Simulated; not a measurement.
# Tl4Zr2S6, PBE: a self-consistent calculation at fixed positions

Program: an electronic-structure code (development build), plane waves with its own PAW datasets. The cell is a slab in vacuum. It was generated, and needn't be a real material.

## Input

Lengths are in Å, energies in eV and positions fractional. Keys for the starting density, mixing and convergence are left out.

```yaml
crystal:
  lattice:
    - [9.039861, 0.0, 0.0]
    - [-1.266624, -10.528915, 0.0]
    - [0.0, 0.0, 15.087604]
  atoms:
    - { symbol: Tl, position: [0.233152, 0.671983, 0.197193] }
    - { symbol: Tl, position: [0.033547, 0.343226, 0.118208] }
    - { symbol: Tl, position: [0.784109, 0.00881, 0.040645] }
    - { symbol: Tl, position: [0.282483, 0.994948, 0.039911] }
    - { symbol: Zr, position: [0.50899, 0.342216, 0.123879] }
    - { symbol: Zr, position: [0.74215, 0.678871, 0.19617] }
    - { symbol: S, position: [0.288352, 0.199183, 0.182156] }
    - { symbol: S, position: [0.965865, 0.811341, 0.131877] }
    - { symbol: S, position: [0.549607, 0.807049, 0.106525] }
    - { symbol: S, position: [0.706451, 0.215298, 0.202034] }
    - { symbol: S, position: [0.730346, 0.514744, 0.058583] }
    - { symbol: S, position: [0.328903, 0.48374, 0.024212] }
kpoints:
  mp_grid: { grid: [2, 2, 1], shift: [0.0, 0.5, 0.0] }
magnetization:
  spin_polarized: false
scf:
  occupations: { method: fermi_dirac }
  lower_state_search: "off"
hamiltonian:
  pseudopotentials: { kind: paw }
  xc: pbe
basis:
  ecutwfc: 420
```

## Result

- Free energy: -59558.0637 eV per cell, -4963.1720 eV per atom (its zero depends on the PAW datasets)
- Energy extrapolated to zero smearing: -59557.9428 eV per cell
- Valence electrons: 112
- k-points at the start of the run: 2
- Spin: not polarised

Electrons near each atom are the smooth valence density's integral over a sphere (radii in Å: Tl 1.40, Zr 1.40, S 1.32). The spheres may overlap, only waves up to 11 Å⁻¹ are summed, and the values aren't ionic charges.

| Atom | Electrons |
|---|---|
| Tl 1 | 11.10 |
| Tl 2 | 11.10 |
| Tl 3 | 11.11 |
| Tl 4 | 11.09 |
| Zr 5 | 9.72 |
| Zr 6 | 9.78 |
| S 7 | 5.20 |
| S 8 | 5.17 |
| S 9 | 5.09 |
| S 10 | 5.09 |
| S 11 | 5.13 |
| S 12 | 5.04 |

Long-wave Fourier components of the smooth valence density, as the integral over the cell of the density times exp(-iG·r), in electrons:

| h k l | d, Å | Re | Im |
|---|---|---|---|
| 0 0 1 | 15.088 | 73.8 | -67.5 |
| 0 1 0 | 10.529 | -3.24 | 0.36 |
| 1 0 0 | 8.975 | -4.41 | 0.41 |
| 0 1 1 | 8.634 | 6.15 | 5.83 |
| 0 1 -1 | 8.634 | 0.82 | -12.5 |
| 1 0 1 | 7.713 | -2.35 | 1.62 |
| 1 0 -1 | 7.713 | -4.39 | -1.34 |
| 0 0 2 | 7.544 | 6.03 | -69.6 |
| 1 -1 0 | 7.273 | 4.99 | -0.56 |
| 1 -1 1 | 6.551 | 3.07 | 0.24 |
| 1 -1 -1 | 6.551 | 8.09 | 2.48 |
| 1 1 0 | 6.460 | -1.22 | 4.34 |
| 0 1 2 | 6.132 | 12.1 | -1.21 |
| 0 1 -2 | 6.132 | 17.5 | -13.3 |

This state isn't known to be the ground state.
